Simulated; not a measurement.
# ScAu2O8K3, a composed functional: a self-consistent calculation at fixed positions

Program: an electronic-structure code (development build), plane waves with its own PAW datasets. The cell is a known structure type with other elements put in, at an estimated volume. It was generated, and needn't be a real material.

## Input

Lengths are in Å, energies in eV and positions fractional. Keys for the starting density, mixing and convergence are left out.

```yaml
crystal:
  lattice:
    - [5.904879, 0.0, 0.0]
    - [-2.952439, 5.113778, 0.0]
    - [0.0, 0.0, 7.657553]
  atoms:
    - { symbol: Sc, position: [0.0, 0.0, 0.5] }
    - { symbol: Au, position: [0.6667, 0.3333, 0.74601] }
    - { symbol: Au, position: [0.3333, 0.6667, 0.25399] }
    - { symbol: O, position: [0.6667, 0.3333, 0.965] }
    - { symbol: O, position: [0.3333, 0.6667, 0.035] }
    - { symbol: O, position: [0.3402, 0.17011, 0.6665] }
    - { symbol: O, position: [0.82989, 0.17009, 0.6665] }
    - { symbol: O, position: [0.82991, 0.6598, 0.6665] }
    - { symbol: O, position: [0.17011, 0.3402, 0.3335] }
    - { symbol: O, position: [0.17009, 0.82989, 0.3335] }
    - { symbol: O, position: [0.6598, 0.82991, 0.3335] }
    - { symbol: K, position: [0.6667, 0.3333, 0.31028] }
    - { symbol: K, position: [0.3333, 0.6667, 0.68972] }
    - { symbol: K, position: [0.0, 0.0, 0.0] }
kpoints:
  mp_grid: { grid: [4, 4, 3], shift: [0.0, 0.0, 0.5] }
magnetization:
  spin_polarized: false
scf:
  occupations: { method: fermi_dirac }
  lower_state_search: "off"
hamiltonian:
  pseudopotentials: { kind: paw }
  xc: { exchange: rpw86, correlation: pbe }
basis:
  ecutwfc: 420
```

## Result

- Free energy: -37850.5503 eV per cell, -2703.6107 eV per atom (its zero depends on the PAW datasets)
- Energy extrapolated to zero smearing: -37850.3237 eV per cell
- Valence electrons: 124
- k-points at the start of the run: 17
- Spin: not polarised

Electrons near each atom are the smooth valence density's integral over a sphere (radii in Å: Sc 1.40, Au 1.40, O 0.95, K 1.40). The spheres may overlap, only waves up to 11 Å⁻¹ are summed, and the values aren't ionic charges.

| Atom | Electrons |
|---|---|
| Sc 1 | 9.78 |
| Au 2 | 19.83 |
| Au 3 | 19.83 |
| O 4 | 5.81 |
| O 5 | 5.81 |
| O 6 | 5.77 |
| O 7 | 5.77 |
| O 8 | 5.77 |
| O 9 | 5.77 |
| O 10 | 5.77 |
| O 11 | 5.77 |
| K 12 | 7.85 |
| K 13 | 7.85 |
| K 14 | 7.79 |

Long-wave Fourier components of the smooth valence density, as its integral over the cell times exp(-iG·r), in electrons:

| h k l | d, Å | Re | Im |
|---|---|---|---|
| 0 0 1 | 7.658 | -14.7 | 0.00 |
| 0 1 0 | 5.114 | -7.64 | 0.00 |
| 1 0 0 | 5.114 | -7.64 | 0.00 |
| 1 -1 0 | 5.114 | -7.67 | 0.00 |
| 0 1 1 | 4.253 | 18.5 | 0.00 |
| 0 1 -1 | 4.253 | -30.8 | 0.00 |
| 1 0 1 | 4.253 | -30.8 | 0.00 |
| 1 0 -1 | 4.253 | 18.5 | 0.00 |
| 1 -1 1 | 4.253 | 18.5 | 0.00 |
| 1 -1 -1 | 4.253 | -30.8 | 0.00 |
| 0 0 2 | 3.829 | -28.4 | 0.00 |
| 0 1 2 | 3.065 | 22.0 | 0.00 |
| 0 1 -2 | 3.065 | 19.4 | 0.00 |
| 1 0 2 | 3.065 | 19.4 | 0.00 |

This state isn't known to be the ground state.
